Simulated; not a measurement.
# Se8Fe4Tl2Ta2, a composed functional: a self-consistent calculation at fixed positions

Program: an electronic-structure code (development build), plane waves with its own PAW datasets. The cell is a known structure type with other elements put in, at an estimated volume. It was generated, and needn't be a real material.

## Input

Lengths are in Å, energies in eV and positions fractional. Keys for the starting density, mixing and convergence are left out.

```yaml
crystal:
  lattice:
    - [5.79893549, 0.0, 0.0]
    - [2.89946774, -9.49794883, 0.0]
    - [0.0, 0.0, -7.75606256]
  atoms:
    - { symbol: Se, position: [0.862, 0.78, 0.0018] }
    - { symbol: Se, position: [0.862, 0.78, 0.4982] }
    - { symbol: Se, position: [0.642, 0.22, 0.9982] }
    - { symbol: Se, position: [0.642, 0.22, 0.5018] }
    - { symbol: Se, position: [0.458, 0.588, 0.75] }
    - { symbol: Se, position: [0.046, 0.412, 0.25] }
    - { symbol: Se, position: [0.269, 0.992, 0.75] }
    - { symbol: Se, position: [0.261, 0.008, 0.25] }
    - { symbol: Fe, position: [0.1096, 0.7828, 0.75] }
    - { symbol: Fe, position: [0.8924, 0.2172, 0.25] }
    - { symbol: Fe, position: [0.534, 0.0, 0.0] }
    - { symbol: Fe, position: [0.534, 0.0, 0.5] }
    - { symbol: Tl, position: [0.0762, 0.3636, 0.75] }
    - { symbol: Tl, position: [0.4398, 0.6364, 0.25] }
    - { symbol: Ta, position: [0.6124, 0.7732, 0.75] }
    - { symbol: Ta, position: [0.3856, 0.2268, 0.25] }
kpoints:
  mp_grid: { grid: [3, 2, 3], shift: [0.0, 0.5, 0.0] }
magnetization:
  spin_polarized: false
scf:
  occupations: { method: fermi_dirac, width: 0.1426 }
  lower_state_search: "off"
hamiltonian:
  pseudopotentials: { kind: paw }
  xc:
    exchange: { pbe: { weight: 1.0, kappa: 1.229, mu: 0.253 } }
    correlation: lyp
basis:
  ecutwfc: 420
```

## Result

- Free energy: -104876.1438 eV per cell, -6554.7590 eV per atom (its zero depends on the PAW datasets)
- Energy extrapolated to zero smearing: -104875.5418 eV per cell
- Valence electrons: 244
- k-points at the start of the run: 6
- Spin: not polarised

Electrons near each atom are the smooth valence density's integral over a sphere (radii in Å: Se 1.40, Fe 1.40, Tl 1.40, Ta 1.40). The spheres may overlap, only waves up to 11 Å⁻¹ are summed, and the values aren't ionic charges.

| Atom | Electrons |
|---|---|
| Se 1 | 15.19 |
| Se 2 | 15.19 |
| Se 3 | 15.19 |
| Se 4 | 15.19 |
| Se 5 | 15.29 |
| Se 6 | 15.29 |
| Se 7 | 15.17 |
| Se 8 | 15.17 |
| Fe 9 | 15.68 |
| Fe 10 | 15.68 |
| Fe 11 | 15.61 |
| Fe 12 | 15.61 |
| Tl 13 | 11.10 |
| Tl 14 | 11.10 |
| Ta 15 | 11.53 |
| Ta 16 | 11.53 |

Long-wave Fourier components of the smooth valence density, as its integral over the cell times exp(-iG·r), in electrons:

| h k l | d, Å | Re | Im |
|---|---|---|---|
| 0 1 0 | 9.498 | 40.8 | 0.00 |
| 0 1 1 | 6.008 | -49.3 | 0.00 |
| 0 1 -1 | 6.008 | 49.3 | 0.00 |
| 1 0 0 | 5.546 | -24.0 | 4.96 |
| 1 1 0 | 5.546 | -24.0 | 4.96 |
| 0 2 0 | 4.749 | -30.1 | 0.00 |
| 1 0 1 | 4.511 | 5.45 | -9.73 |
| 1 0 -1 | 4.511 | -5.45 | 9.73 |
| 1 1 1 | 4.511 | -5.45 | 9.73 |
| 1 1 -1 | 4.511 | 5.45 | -9.73 |
| 1 2 0 | 4.277 | -30.3 | -8.41 |
| 1 -1 0 | 4.277 | -30.3 | -8.41 |
| 0 2 1 | 4.050 | -12.5 | 0.00 |
| 0 2 -1 | 4.050 | 12.5 | 0.00 |

This state isn't known to be the ground state.
